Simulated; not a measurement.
# Pd5I2AlAs2Tl2O8, PBE: a self-consistent calculation at fixed positions

Program: an electronic-structure code (development build), plane waves with its own PAW datasets. The cell is a stack of two films. It was generated, and needn't be a real material.

## Input

Lengths are in Å, energies in eV and positions fractional. Keys for the starting density, mixing and convergence are left out.

```yaml
crystal:
  lattice:
    - [8.513035, 0.03958, 0.002599]
    - [0.374645, -4.464911, 0.022037]
    - [0.002712, -0.044756, 8.873347]
  atoms:
    - { symbol: Pd, position: [0.349421, 0.405046, 0.144595] }
    - { symbol: I, position: [0.016501, 0.593655, 0.223939] }
    - { symbol: I, position: [0.711307, 0.189396, 0.033133] }
    - { symbol: Pd, position: [0.237508, 0.47085, 0.389154] }
    - { symbol: Pd, position: [0.193761, 0.99724, 0.171215] }
    - { symbol: Pd, position: [0.578584, 0.260781, 0.3196] }
    - { symbol: Pd, position: [0.527761, 0.779883, 0.110345] }
    - { symbol: Al, position: [0.405739, 0.876286, 0.372117] }
    - { symbol: As, position: [0.192904, 0.398295, 0.915206] }
    - { symbol: As, position: [0.686702, 0.437173, 0.549661] }
    - { symbol: Tl, position: [0.450791, 0.985996, 0.729638] }
    - { symbol: Tl, position: [0.942513, 0.928766, 0.718704] }
    - { symbol: O, position: [0.194915, 0.804198, 0.610169] }
    - { symbol: O, position: [0.701799, 0.050391, 0.855411] }
    - { symbol: O, position: [0.701526, 0.749633, 0.628016] }
    - { symbol: O, position: [0.197737, 0.091671, 0.826617] }
    - { symbol: O, position: [0.361806, 0.581257, 0.830256] }
    - { symbol: O, position: [0.836771, 0.29073, 0.607605] }
    - { symbol: O, position: [0.488578, 0.266912, 0.61502] }
    - { symbol: O, position: [0.006369, 0.604944, 0.834484] }
kpoints:
  mp_grid: { grid: [2, 4, 2], shift: [0.5, 0.0, 0.5] }
magnetization:
  spin_polarized: false
scf:
  occupations: { method: fermi_dirac }
  lower_state_search: "off"
hamiltonian:
  pseudopotentials: { kind: paw }
  xc: pbe
basis:
  ecutwfc: 420
```

## Result

- Free energy: -87544.1884 eV per cell, -4377.2094 eV per atom (its zero depends on the PAW datasets)
- Energy extrapolated to zero smearing: -87544.0422 eV per cell
- Valence electrons: 231
- k-points at the start of the run: 8
- Spin: not polarised

Electrons near each atom are the smooth valence density's integral over a sphere (radii in Å: Pd 1.40, I 1.40, Al 1.40, As 1.40, Tl 1.40, O 0.95). The spheres may overlap, only waves up to 11 Å⁻¹ are summed, and the values aren't ionic charges.

| Atom | Electrons |
|---|---|
| Pd 1 | 17.81 |
| I 2 | 15.26 |
| I 3 | 15.75 |
| Pd 4 | 17.46 |
| Pd 5 | 17.50 |
| Pd 6 | 17.43 |
| Pd 7 | 17.38 |
| Al 8 | 2.17 |
| As 9 | 15.61 |
| As 10 | 17.00 |
| Tl 11 | 12.07 |
| Tl 12 | 11.66 |
| O 13 | 5.38 |
| O 14 | 5.87 |
| O 15 | 5.90 |
| O 16 | 5.85 |
| O 17 | 5.59 |
| O 18 | 6.12 |
| O 19 | 5.92 |
| O 20 | 5.77 |

Long-wave Fourier components of the smooth valence density, as its integral over the cell times exp(-iG·r), in electrons:

| h k l | d, Å | Re | Im |
|---|---|---|---|
| 0 0 1 | 8.873 | 17.1 | -16.1 |
| 1 0 0 | 8.486 | -25.5 | -23.1 |
| 1 0 -1 | 6.134 | 21.7 | -29.4 |
| 1 0 1 | 6.132 | -20.7 | -3.91 |
| 0 1 0 | 4.466 | -17.7 | -20.2 |
| 0 0 2 | 4.436 | -25.6 | -28.1 |
| 2 0 0 | 4.243 | -19.1 | -29.5 |
| 1 1 0 | 4.088 | 4.72 | 33.7 |
| 0 1 1 | 4.006 | 7.34 | 23.5 |
| 0 1 -1 | 3.974 | 22.5 | -20.1 |
| 1 0 -2 | 3.932 | -28.0 | 8.17 |
| 1 0 2 | 3.931 | 5.55 | 36.5 |
| 1 -1 0 | 3.830 | -12.3 | -2.58 |
| 2 0 -1 | 3.828 | 18.0 | 3.37 |

This state isn't known to be the ground state.
